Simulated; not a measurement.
# Ho2Ni10, PBE: a self-consistent calculation at fixed positions

Program: an electronic-structure code (development build), plane waves with its own PAW datasets. The cell matches entry 1538720 of the Crystallography Open Database, at 1.034 times its volume per atom.

## Input

Lengths are in Å, energies in eV and positions fractional. Keys for the starting density, mixing and convergence are left out.

```yaml
crystal:
  lattice:
    - [4.93436225, 0.0, 4.00411363]
    - [-2.46718112, 4.27327904, 0.0]
    - [4.93436225, 0.0, -4.00411363]
  atoms:
    - { symbol: Ho, position: [0.0, 0.0, 0.0], spin: 4.0 }
    - { symbol: Ho, position: [0.5, 0.0, 0.5], spin: -4.0 }
    - { symbol: Ni, position: [0.16665, 0.6667, 0.16665], spin: 2.0 }
    - { symbol: Ni, position: [0.66665, 0.6667, 0.66665], spin: -2.0 }
    - { symbol: Ni, position: [0.3333, 0.3333, 0.3333], spin: 2.0 }
    - { symbol: Ni, position: [0.8333, 0.3333, 0.8333], spin: -2.0 }
    - { symbol: Ni, position: [0.0, 0.0, 0.5], spin: 2.0 }
    - { symbol: Ni, position: [0.5, 0.0, 0.0], spin: -2.0 }
    - { symbol: Ni, position: [0.0, 0.5, 0.5], spin: 2.0 }
    - { symbol: Ni, position: [0.5, 0.5, 0.0], spin: -2.0 }
    - { symbol: Ni, position: [0.25, 0.5, 0.75], spin: 2.0 }
    - { symbol: Ni, position: [0.75, 0.5, 0.25], spin: -2.0 }
kpoints:
  mp_grid: { grid: [3, 4, 3], shift: [0.0, 0.0, 0.0] }
magnetization:
  spin_polarized: true
scf:
  occupations: { method: fermi_dirac }
hamiltonian:
  pseudopotentials: { kind: paw }
  xc: pbe
basis:
  ecutwfc: 420
```

## Result

- Free energy: -81039.3070 eV per cell, -6753.2756 eV per atom (its zero depends on the PAW datasets)
- Energy extrapolated to zero smearing: -81039.0328 eV per cell
- Valence electrons: 222
- k-points at the start of the run: 19
- Spin: collinear

Electrons near each atom are the smooth valence density's integral over a sphere (radii in Å: Ho 1.40, Ni 1.38). The spheres may overlap, only waves up to 11 Å⁻¹ are summed, and the values aren't ionic charges. The spin moments are the program's own, from other spheres that don't overlap.

| Atom | Electrons | Spin moment, μB |
|---|---|---|
| Ho 1 | 18.86 | -3.71 |
| Ho 2 | 18.86 | -3.71 |
| Ni 3 | 17.83 | -0.33 |
| Ni 4 | 17.83 | -0.33 |
| Ni 5 | 17.83 | -0.33 |
| Ni 6 | 17.83 | -0.33 |
| Ni 7 | 17.82 | -0.37 |
| Ni 8 | 17.82 | -0.37 |
| Ni 9 | 17.82 | -0.38 |
| Ni 10 | 17.82 | -0.37 |
| Ni 11 | 17.82 | -0.38 |
| Ni 12 | 17.82 | -0.38 |

Long-wave Fourier components of the smooth valence density, as its integral over the cell times exp(-iG·r), in electrons:

| h k l | d, Å | Re | Im |
|---|---|---|---|
| 1 0 1 | 4.273 | -29.4 | -0.01 |
| 1 -1 1 | 4.273 | -29.4 | -0.01 |
| 0 1 0 | 4.273 | -29.4 | 0.00 |
| 1 0 -1 | 4.004 | 1.47 | 0.00 |
| 0 0 2 | 2.922 | 26.4 | -0.01 |
| 2 0 0 | 2.922 | 26.4 | -0.01 |
| 0 1 -2 | 2.922 | 26.4 | 0.01 |
| 2 -1 0 | 2.922 | 26.4 | -0.01 |
| 1 1 -1 | 2.922 | 26.4 | 0.00 |
| 1 -1 -1 | 2.922 | 26.4 | 0.00 |
| 2 -1 2 | 2.467 | 47.3 | 0.03 |
| 1 1 1 | 2.467 | 47.3 | 0.02 |
| 1 -2 1 | 2.467 | 47.3 | 0.02 |
| 2 0 2 | 2.137 | 64.0 | -0.01 |

This state isn't known to be the ground state. An open f shell has many self-consistent states, and a run often ends in a higher one.
